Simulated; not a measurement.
# F2Ba2O2Pd, r2SCAN: a self-consistent calculation at fixed positions

Program: an electronic-structure code (development build), plane waves with its own PAW datasets. The cell is strained, with displaced atoms. It was generated, and needn't be a real material.

## Input

Lengths are in Å, energies in eV and positions fractional. Keys for the starting density, mixing and convergence are left out.

```yaml
crystal:
  lattice:
    - [0.114317, 4.113804, -0.010167]
    - [4.212639, 0.114317, 0.034819]
    - [2.10441, 2.131309, -7.146014]
  atoms:
    - { symbol: F, position: [0.747847, 0.245984, 0.50184] }
    - { symbol: F, position: [0.250355, 0.761229, 0.500409] }
    - { symbol: Ba, position: [0.367006, 0.361952, 0.273331] }
    - { symbol: Ba, position: [0.641247, 0.629859, 0.722571] }
    - { symbol: O, position: [0.494039, 0.014026, 0.001928] }
    - { symbol: O, position: [0.978252, 0.491711, 0.010765] }
    - { symbol: Pd, position: [0.991201, 0.999669, 0.000577] }
kpoints:
  mp_grid: { grid: [5, 5, 3], shift: [0.0, 0.0, 0.0] }
magnetization:
  spin_polarized: false
scf:
  occupations: { method: fermi_dirac }
  lower_state_search: "off"
hamiltonian:
  pseudopotentials: { kind: paw }
  xc: r2scan
basis:
  ecutwfc: 500
```

## Result

- Free energy: -21679.6289 eV per cell, -3097.0898 eV per atom (its zero depends on the PAW datasets)
- Energy extrapolated to zero smearing: -21679.5938 eV per cell
- Valence electrons: 64
- k-points at the start of the run: 38
- Spin: not polarised

Electrons near each atom are the smooth valence density's integral over a sphere (radii in Å: F 0.96, Ba 1.40, O 0.95, Pd 1.40). The spheres may overlap, only waves up to 11 Å⁻¹ are summed, and the values aren't ionic charges.

| Atom | Electrons |
|---|---|
| F 1 | 6.75 |
| F 2 | 6.75 |
| Ba 3 | 7.39 |
| Ba 4 | 7.38 |
| O 5 | 5.64 |
| O 6 | 5.63 |
| Pd 7 | 17.35 |

Long-wave Fourier components of the smooth valence density, as the integral over the cell of the density times exp(-iG·r), in electrons:

| h k l | d, Å | Re | Im |
|---|---|---|---|
| 0 0 1 | 7.157 | 12.0 | -0.47 |
| 0 1 0 | 4.055 | 7.34 | -0.92 |
| 0 1 1 | 4.019 | 6.56 | -0.68 |
| 1 0 1 | 3.955 | 7.02 | 1.03 |
| 1 0 0 | 3.944 | 6.78 | 1.44 |
| 0 0 2 | 3.579 | 26.3 | -1.27 |
| 0 1 -1 | 3.182 | 17.9 | -0.77 |
| 0 1 2 | 3.130 | 18.8 | 0.13 |
| 1 0 2 | 3.122 | 18.3 | 0.52 |
| 1 0 -1 | 3.105 | 18.1 | 1.17 |
| 1 1 1 | 3.024 | -1.58 | 0.73 |
| 1 -1 0 | 2.862 | -2.08 | -0.96 |
| 1 1 0 | 2.793 | 12.3 | -0.14 |
| 1 1 2 | 2.778 | 11.9 | 0.29 |

This state isn't known to be the ground state.
